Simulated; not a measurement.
# F4Fe2Mo2O12, PBE +U: a self-consistent calculation at fixed positions

Program: an electronic-structure code (development build), plane waves with its own PAW datasets. The cell is a known structure type with other elements put in, at an estimated volume. It was generated, and needn't be a real material.

## Input

Lengths are in Å, energies in eV and positions fractional. Keys for the starting density, mixing and convergence are left out.

```yaml
crystal:
  lattice:
    - [3.43163839, 3.43163839, 6.86327679]
    - [-3.43163839, 3.43163839, 0.0]
    - [3.43163839, 3.43163839, 0.0]
  atoms:
    - { symbol: F, position: [0.25, 0.0, 0.25] }
    - { symbol: F, position: [0.75, 0.5, 0.25] }
    - { symbol: F, position: [0.25, 0.5, 0.75] }
    - { symbol: F, position: [0.75, 0.0, 0.75] }
    - { symbol: Fe, position: [0.0, 0.5, 0.5], spin: 4.0 }
    - { symbol: Fe, position: [0.5, 0.0, 0.5], spin: -4.0 }
    - { symbol: Mo, position: [0.0, 0.0, 0.0], spin: 2.0 }
    - { symbol: Mo, position: [0.5, 0.5, 0.0], spin: -2.0 }
    - { symbol: O, position: [0.0, 0.7568, 0.2432] }
    - { symbol: O, position: [0.5, 0.2568, 0.2432] }
    - { symbol: O, position: [0.0, 0.2432, 0.2432] }
    - { symbol: O, position: [0.5, 0.7432, 0.2432] }
    - { symbol: O, position: [0.0, 0.2432, 0.7568] }
    - { symbol: O, position: [0.5, 0.7432, 0.7568] }
    - { symbol: O, position: [0.0, 0.7568, 0.7568] }
    - { symbol: O, position: [0.5, 0.2568, 0.7568] }
    - { symbol: O, position: [0.2432, 0.0, 0.7568] }
    - { symbol: O, position: [0.7432, 0.5, 0.7568] }
    - { symbol: O, position: [0.2568, 0.5, 0.2432] }
    - { symbol: O, position: [0.7568, 0.0, 0.2432] }
kpoints:
  mp_grid: { grid: [3, 4, 5], shift: [0.0, 0.5, 0.0] }
magnetization:
  spin_polarized: true
scf:
  occupations: { method: fermi_dirac, width: 0.0317 }
hamiltonian:
  pseudopotentials: { kind: paw }
  xc: pbe
  hubbard:
    projectors: all-electron-ortho-atomic
    sites:
      - { species: Fe, l: d, u: 6.79, j: 1.0 }
      - { species: Mo, l: d, u: 1.53, j: 0.96 }
basis:
  ecutwfc: 420
```

## Result

- Free energy: -28862.7064 eV per cell, -1443.1353 eV per atom (its zero depends on the PAW datasets)
- Energy extrapolated to zero smearing: -28862.6916 eV per cell
- Valence electrons: 160
- k-points at the start of the run: 30 (the crystal's symmetry wasn't imposed)
- Spin: collinear
- Total spin moment of the cell: about 8.0 μB

Electrons near each atom are the smooth valence density's integral over a sphere (radii in Å: F 0.96, Fe 1.40, Mo 1.40, O 0.95). The spheres may overlap, only waves up to 11 Å⁻¹ are summed, and the values aren't ionic charges. The spin moments are the program's own, from other spheres that don't overlap.

| Atom | Electrons | Spin moment, μB |
|---|---|---|
| F 1 | 6.51 | 0.61 |
| F 2 | 6.51 | 0.62 |
| F 3 | 6.51 | 0.62 |
| F 4 | 6.51 | 0.61 |
| Fe 5 | 18.64 | 1.72 |
| Fe 6 | 18.65 | -1.47 |
| Mo 7 | 17.74 | -0.05 |
| Mo 8 | 17.78 | -0.05 |
| O 9 | 5.91 | 0.38 |
| O 10 | 5.90 | 0.42 |
| O 11 | 5.91 | 0.38 |
| O 12 | 5.90 | 0.43 |
| O 13 | 5.91 | 0.38 |
| O 14 | 5.90 | 0.42 |
| O 15 | 5.91 | 0.38 |
| O 16 | 5.90 | 0.43 |
| O 17 | 5.91 | 0.33 |
| O 18 | 5.90 | 0.39 |
| O 19 | 5.90 | 0.39 |
| O 20 | 5.91 | 0.33 |

Long-wave Fourier components of the smooth valence density, as its integral over the cell times exp(-iG·r), in electrons:

| h k l | d, Å | Re | Im |
|---|---|---|---|
| 1 1 0 | 3.962 | -3.79 | 0.00 |
| 1 -1 0 | 3.962 | -3.80 | 0.00 |
| 2 0 1 | 3.962 | -3.79 | 0.00 |
| 0 0 1 | 3.962 | -3.77 | 0.00 |
| 2 0 0 | 3.432 | 36.9 | 0.00 |
| 1 1 1 | 3.432 | 36.8 | 0.00 |
| 1 -1 1 | 3.432 | 36.8 | 0.00 |
| 2 -1 1 | 3.069 | -0.03 | 0.00 |
| 3 0 1 | 2.802 | 0.05 | 0.00 |
| 2 -1 0 | 2.802 | 0.03 | 0.00 |
| 1 0 -1 | 2.802 | 0.03 | 0.00 |
| 3 1 1 | 2.426 | 35.4 | 0.00 |
| 3 -1 1 | 2.426 | 35.4 | 0.00 |
| 1 -1 -1 | 2.426 | 35.4 | 0.00 |

This state isn't known to be the ground state.
